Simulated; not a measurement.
# Ca2H2I2, HSE06: a self-consistent calculation at fixed positions

Program: an electronic-structure code (development build), plane waves with its own PAW datasets. The cell is strained, with displaced atoms. It was generated, and needn't be a real material.

## Input

Lengths are in Å, energies in eV and positions fractional. Keys for the starting density, mixing and convergence are left out.

```yaml
crystal:
  lattice:
    - [4.071545, -0.007076, 0.020975]
    - [-0.007076, 4.023148, 0.004929]
    - [0.046066, 0.010825, 8.776153]
  atoms:
    - { symbol: Ca, position: [0.005776, 0.502639, 0.145011] }
    - { symbol: Ca, position: [0.51057, 0.013317, 0.829259] }
    - { symbol: H, position: [0.986911, 0.021659, 0.003473] }
    - { symbol: H, position: [0.496585, 0.528361, 0.999971] }
    - { symbol: I, position: [0.002166, 0.522635, 0.682149] }
    - { symbol: I, position: [0.484093, 0.995559, 0.314067] }
kpoints:
  mp_grid: { grid: [3, 3, 1], shift: [0, 0, 0] }
magnetization:
  spin_polarized: false
scf:
  occupations: { method: methfessel_paxton, width: 0.2443 }
hamiltonian:
  pseudopotentials: { kind: paw }
  xc: hse06
basis:
  ecutwfc: 420
```

## Result

The hybrid ran on the mesh above. Its free energy and density were then corrected to a 5×5×2 mesh, by adding the change that a PBE run showed between the two meshes.

- Free energy: -18709.1834 eV per cell, -3118.1972 eV per atom (its zero depends on the PAW datasets)
- Valence electrons: 56
- k-points at the start of the run: 5
- Spin: not polarised

Electrons near each atom are the smooth valence density's integral over a sphere (radii in Å: Ca 1.40, H 0.66, I 1.40). The spheres may overlap, only waves up to 11 Å⁻¹ are summed, and the values aren't ionic charges.

| Atom | Electrons |
|---|---|
| Ca 1 | 8.35 |
| Ca 2 | 8.34 |
| H 3 | 0.64 |
| H 4 | 0.64 |
| I 5 | 15.20 |
| I 6 | 15.18 |

Long-wave Fourier components of the smooth valence density, as its integral over the cell times exp(-iG·r), in electrons:

| h k l | d, Å | Re | Im |
|---|---|---|---|
| 0 0 1 | 8.776 | -0.87 | 0.58 |
| 0 0 2 | 4.388 | -21.4 | -1.35 |
| 1 0 0 | 4.071 | 0.07 | -1.17 |
| 0 1 0 | 4.023 | 0.11 | 1.71 |
| 1 0 1 | 3.708 | -0.92 | 11.6 |
| 1 0 -1 | 3.679 | 2.12 | -10.3 |
| 0 1 1 | 3.661 | -1.34 | -11.8 |
| 0 1 -1 | 3.654 | 0.00 | 9.88 |
| 1 0 2 | 3.000 | 2.07 | -24.3 |
| 1 0 -2 | 2.969 | 1.82 | 25.5 |
| 0 1 2 | 2.969 | -0.69 | 23.8 |
| 0 1 -2 | 2.962 | -3.36 | -25.5 |
| 0 0 3 | 2.925 | 9.68 | -2.02 |
| 1 -1 0 | 2.867 | -28.5 | -1.60 |

This state isn't known to be the ground state.
